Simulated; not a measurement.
# TbPd3, r2SCAN: a self-consistent calculation at fixed positions

Program: an electronic-structure code (development build), plane waves with its own PAW datasets. The cell matches entry 1523779 of the Crystallography Open Database, at 1.016 times its volume per atom.

## Input

Lengths are in Å, energies in eV and positions fractional. Keys for the starting density, mixing and convergence are left out.

```yaml
crystal:
  lattice:
    - [4.098999, 0.0, 0.0]
    - [0.0, 4.098999, 0.0]
    - [0.0, 0.0, 4.098999]
  atoms:
    - { symbol: Tb, position: [0.0, 0.0, 0.0] }
    - { symbol: Pd, position: [0.0, 0.5, 0.5] }
    - { symbol: Pd, position: [0.5, 0.0, 0.5] }
    - { symbol: Pd, position: [0.5, 0.5, 0.0] }
kpoints:
  mp_grid: { grid: [5, 5, 5], shift: [0.0, 0.0, 0.0] }
magnetization:
  spin_polarized: false
scf:
  occupations: { method: fermi_dirac, width: 0.0273 }
  lower_state_search: standard
hamiltonian:
  pseudopotentials: { kind: paw }
  xc: r2scan
basis:
  ecutwfc: 500
```

## Result

- Free energy: -30911.8073 eV per cell, -7727.9518 eV per atom (its zero depends on the PAW datasets)
- Energy extrapolated to zero smearing: -30911.8048 eV per cell
- Valence electrons: 73
- k-points at the start of the run: 63 (the crystal's symmetry wasn't imposed)
- Spin: not polarised

Electrons near each atom are the smooth valence density's integral over a sphere (radii in Å: Tb 1.40, Pd 1.40). The spheres may overlap, only waves up to 11 Å⁻¹ are summed, and the values aren't ionic charges.

| Atom | Electrons |
|---|---|
| Tb 1 | 16.94 |
| Pd 2 | 17.37 |
| Pd 3 | 17.37 |
| Pd 4 | 17.37 |

Long-wave Fourier components of the smooth valence density, as its integral over the cell times exp(-iG·r), in electrons:

| h k l | d, Å | Re | Im |
|---|---|---|---|
| 0 0 1 | 4.099 | -0.10 | 0.00 |
| 0 1 0 | 4.099 | -0.10 | 0.00 |
| 1 0 0 | 4.099 | -0.10 | 0.00 |
| 0 1 1 | 2.898 | -0.11 | 0.00 |
| 0 1 -1 | 2.898 | -0.11 | 0.00 |
| 1 0 1 | 2.898 | -0.11 | 0.00 |
| 1 0 -1 | 2.898 | -0.11 | 0.00 |
| 1 1 0 | 2.898 | -0.11 | 0.00 |
| 1 -1 0 | 2.898 | -0.11 | 0.00 |
| 1 1 1 | 2.367 | 37.1 | 0.00 |
| 1 1 -1 | 2.367 | 37.1 | 0.00 |
| 1 -1 1 | 2.367 | 37.1 | 0.00 |
| 1 -1 -1 | 2.367 | 37.1 | 0.00 |
| 0 0 2 | 2.050 | 30.9 | 0.00 |

This state isn't known to be the ground state.
